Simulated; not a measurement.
# Pb2CoTeO5F, PBE: a self-consistent calculation at fixed positions

Program: an electronic-structure code (development build), plane waves with its own PAW datasets. The cell is a crystal's, with a point defect. It was generated, and needn't be a real material.

## Input

Lengths are in Å, energies in eV and positions fractional. Keys for the starting density, mixing and convergence are left out.

```yaml
crystal:
  lattice:
    - [-2.842569, 2.924588, 4.081257]
    - [2.921441, -2.915428, 4.130565]
    - [2.819353, 2.892212, -4.074778]
  atoms:
    - { symbol: Pb, position: [0.248794, 0.749335, 0.501536] }
    - { symbol: Pb, position: [0.754216, 0.259884, 0.513376] }
    - { symbol: Co, position: [0.997822, 0.987381, 0.999035] }
    - { symbol: Te, position: [0.502637, 0.49877, 0.990353] }
    - { symbol: O, position: [0.255557, 0.256156, 0.525692] }
    - { symbol: O, position: [0.256278, 0.733125, 0.000742] }
    - { symbol: F, position: [0.751929, 0.737473, 0.488217] }
    - { symbol: O, position: [0.741738, 0.243769, 0.997677] }
    - { symbol: O, position: [0.261395, 0.259964, 0.97996] }
    - { symbol: O, position: [0.739403, 0.731389, 0.006059] }
kpoints:
  mp_grid: { grid: [4, 4, 5], shift: [0.0, 0.5, 0.0] }
magnetization:
  spin_polarized: false
scf:
  occupations: { method: fermi_dirac }
  lower_state_search: "off"
hamiltonian:
  pseudopotentials: { kind: paw }
  xc: pbe
basis:
  ecutwfc: 420
```

## Result

- Free energy: -39557.8465 eV per cell, -3955.7847 eV per atom (its zero depends on the PAW datasets)
- Energy extrapolated to zero smearing: -39557.7864 eV per cell
- Valence electrons: 98
- k-points at the start of the run: 40
- Spin: not polarised

Electrons near each atom are the smooth valence density's integral over a sphere (radii in Å: Pb 1.40, Co 1.39, Te 1.40, O 0.95, F 0.96). The spheres may overlap, only waves up to 11 Å⁻¹ are summed, and the values aren't ionic charges.

| Atom | Electrons |
|---|---|
| Pb 1 | 11.70 |
| Pb 2 | 11.71 |
| Co 3 | 16.42 |
| Te 4 | 15.22 |
| O 5 | 5.71 |
| O 6 | 5.66 |
| F 7 | 6.75 |
| O 8 | 5.63 |
| O 9 | 5.66 |
| O 10 | 5.72 |

Long-wave Fourier components of the smooth valence density, as its integral over the cell times exp(-iG·r), in electrons:

| h k l | d, Å | Re | Im |
|---|---|---|---|
| 1 0 0 | 4.752 | 1.53 | 1.23 |
| 0 1 0 | 4.748 | -0.24 | 1.83 |
| 0 1 -1 | 4.741 | -0.52 | 0.79 |
| 1 0 -1 | 4.662 | -0.22 | 0.24 |
| 1 1 -1 | 4.105 | 17.9 | 1.65 |
| 1 -1 0 | 4.102 | 17.7 | -1.73 |
| 0 0 1 | 4.069 | 16.1 | 2.53 |
| 0 2 -1 | 2.920 | 28.1 | 0.82 |
| 1 1 0 | 2.913 | 25.9 | 0.98 |
| 1 -1 1 | 2.908 | 25.9 | 0.64 |
| 2 0 -1 | 2.884 | 27.7 | 0.06 |
| 1 -1 -1 | 2.870 | 25.6 | -0.56 |
| 1 1 -2 | 2.868 | 26.0 | 1.11 |
| 1 2 -1 | 2.489 | 6.11 | 3.33 |

This state isn't known to be the ground state.
